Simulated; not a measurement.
# Lu4Rh4Ag4, r2SCAN: a self-consistent calculation at fixed positions

Program: an electronic-structure code (development build), plane waves with its own PAW datasets. The cell is a known structure type with other elements put in, then strained and with its atoms displaced. It was generated, and needn't be a real material.

## Input

Lengths are in Å, energies in eV and positions fractional. Keys for the starting density, mixing and convergence are left out.

```yaml
crystal:
  lattice:
    - [7.184803, -0.00458, 0.027732]
    - [-0.002661, 4.047699, 0.018064]
    - [0.031876, 0.03574, 8.029283]
  atoms:
    - { symbol: Lu, position: [0.986358, 0.1909, 0.668476] }
    - { symbol: Lu, position: [0.47298, 0.741815, 0.182175] }
    - { symbol: Lu, position: [0.563899, 0.235014, 0.785746] }
    - { symbol: Lu, position: [0.975413, 0.711785, 0.325538] }
    - { symbol: Rh, position: [0.274198, 0.149096, 0.400746] }
    - { symbol: Rh, position: [0.2261, 0.788881, 0.901319] }
    - { symbol: Rh, position: [0.796363, 0.267142, 0.106593] }
    - { symbol: Rh, position: [0.732917, 0.776866, 0.607715] }
    - { symbol: Ag, position: [0.142329, 0.301937, 0.055692] }
    - { symbol: Ag, position: [0.326589, 0.679594, 0.53457] }
    - { symbol: Ag, position: [0.673132, 0.269729, 0.462651] }
    - { symbol: Ag, position: [0.847764, 0.739059, 0.953683] }
kpoints:
  mp_grid: { grid: [3, 5, 3], shift: [0.5, 0.5, 0.0] }
magnetization:
  spin_polarized: false
scf:
  occupations: { method: methfessel_paxton, width: 0.0132 }
  lower_state_search: "off"
hamiltonian:
  pseudopotentials: { kind: paw }
  xc: r2scan
basis:
  ecutwfc: 500
```

## Result

- Free energy: -115051.7681 eV per cell, -9587.6473 eV per atom (its zero depends on the PAW datasets)
- Energy extrapolated to zero smearing: -115051.7681 eV per cell
- Valence electrons: 244
- k-points at the start of the run: 23
- Spin: not polarised

Electrons near each atom are the smooth valence density's integral over a sphere (radii in Å: Lu 1.40, Rh 1.40, Ag 1.40). The spheres may overlap, only waves up to 11 Å⁻¹ are summed, and the values aren't ionic charges.

| Atom | Electrons |
|---|---|
| Lu 1 | 22.96 |
| Lu 2 | 22.76 |
| Lu 3 | 22.89 |
| Lu 4 | 22.87 |
| Rh 5 | 16.62 |
| Rh 6 | 16.33 |
| Rh 7 | 16.56 |
| Rh 8 | 16.77 |
| Ag 9 | 18.42 |
| Ag 10 | 18.54 |
| Ag 11 | 18.55 |
| Ag 12 | 18.49 |

Long-wave Fourier components of the smooth valence density, as its integral over the cell times exp(-iG·r), in electrons:

| h k l | d, Å | Re | Im |
|---|---|---|---|
| 0 0 1 | 8.029 | -8.08 | -0.17 |
| 1 0 0 | 7.185 | 9.46 | 10.9 |
| 1 0 1 | 5.375 | -4.30 | -3.50 |
| 1 0 -1 | 5.333 | 20.6 | 0.38 |
| 0 1 0 | 4.048 | 1.03 | 2.32 |
| 0 0 2 | 4.014 | 12.4 | -8.83 |
| 0 1 1 | 3.627 | 19.3 | 17.3 |
| 0 1 -1 | 3.601 | -29.5 | -7.90 |
| 2 0 0 | 3.592 | -2.53 | 5.38 |
| 1 -1 0 | 3.529 | -11.9 | -0.19 |
| 1 1 0 | 3.524 | 13.2 | -3.85 |
| 1 0 2 | 3.516 | 24.7 | -6.59 |
| 1 0 -2 | 3.493 | -5.72 | -10.4 |
| 2 0 1 | 3.289 | 19.0 | -7.65 |

This state isn't known to be the ground state.
